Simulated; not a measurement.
# S8P8, a composed functional: a self-consistent calculation at fixed positions

Program: an electronic-structure code (development build), plane waves with its own PAW datasets. The cell is disordered. It was generated, and needn't be a real material.

## Input

Lengths are in Å, energies in eV and positions fractional. Keys for the starting density, mixing and convergence are left out.

```yaml
crystal:
  lattice:
    - [7.660022, 1.075958, -0.396059]
    - [-0.842089, 6.788615, 0.299124]
    - [0.339756, 0.050328, 7.805738]
  atoms:
    - { symbol: S, position: [0.558929, 0.486559, 0.076915] }
    - { symbol: S, position: [0.883767, 0.256592, 0.147404] }
    - { symbol: P, position: [0.102684, 0.976788, 0.601203] }
    - { symbol: P, position: [0.664736, 0.736735, 0.535004] }
    - { symbol: P, position: [0.37568, 0.493268, 0.414491] }
    - { symbol: P, position: [0.161631, 0.553356, 0.095271] }
    - { symbol: S, position: [0.108476, 0.971981, 0.97302] }
    - { symbol: S, position: [0.884158, 0.576626, 0.826312] }
    - { symbol: S, position: [0.99346, 0.441327, 0.476746] }
    - { symbol: S, position: [0.593073, 0.925347, 0.162649] }
    - { symbol: S, position: [0.273141, 0.112838, 0.282144] }
    - { symbol: S, position: [0.944811, 0.827345, 0.289674] }
    - { symbol: P, position: [0.754006, 0.066358, 0.83303] }
    - { symbol: P, position: [0.435237, 0.81019, 0.832356] }
    - { symbol: P, position: [0.324356, 0.38602, 0.786765] }
    - { symbol: P, position: [0.675163, 0.180484, 0.463979] }
kpoints:
  mp_grid: { grid: [3, 3, 3], shift: [0.0, 0.5, 0.5] }
magnetization:
  spin_polarized: false
scf:
  occupations: { method: fermi_dirac }
  lower_state_search: "off"
hamiltonian:
  pseudopotentials: { kind: paw }
  xc: { exchange: rpbe, correlation: lyp }
basis:
  ecutwfc: 420
```

## Result

- Free energy: -13311.4166 eV per cell, -831.9635 eV per atom (its zero depends on the PAW datasets)
- Energy extrapolated to zero smearing: -13311.1533 eV per cell
- Valence electrons: 88
- k-points at the start of the run: 14
- Spin: not polarised

Electrons near each atom are the smooth valence density's integral over a sphere (radii in Å: S 1.32, P 1.39). The spheres may overlap, only waves up to 11 Å⁻¹ are summed, and the values aren't ionic charges.

| Atom | Electrons |
|---|---|
| S 1 | 4.85 |
| S 2 | 4.84 |
| P 3 | 3.71 |
| P 4 | 3.76 |
| P 5 | 3.77 |
| P 6 | 3.71 |
| S 7 | 4.88 |
| S 8 | 4.84 |
| S 9 | 4.84 |
| S 10 | 4.85 |
| S 11 | 4.85 |
| S 12 | 4.87 |
| P 13 | 3.72 |
| P 14 | 3.76 |
| P 15 | 3.74 |
| P 16 | 3.72 |

Long-wave Fourier components of the smooth valence density, as its integral over the cell times exp(-iG·r), in electrons:

| h k l | d, Å | Re | Im |
|---|---|---|---|
| 0 0 1 | 7.805 | 4.07 | -7.26 |
| 1 0 0 | 7.744 | 4.99 | 2.42 |
| 0 1 0 | 6.840 | 0.86 | 0.95 |
| 1 0 -1 | 5.519 | -1.13 | -0.39 |
| 1 0 1 | 5.476 | -1.54 | -1.13 |
| 0 1 1 | 5.262 | -2.38 | -0.66 |
| 1 1 0 | 5.163 | -0.07 | 0.06 |
| 1 -1 0 | 5.091 | 2.88 | 2.31 |
| 0 1 -1 | 5.034 | 5.23 | 3.99 |
| 1 1 1 | 4.364 | 6.84 | -2.16 |
| 1 -1 -1 | 4.341 | -1.33 | 0.75 |
| 1 1 -1 | 4.251 | 3.76 | -2.32 |
| 1 -1 1 | 4.191 | -0.66 | -0.32 |
| 0 0 2 | 3.903 | 0.32 | 1.79 |

This state isn't known to be the ground state.
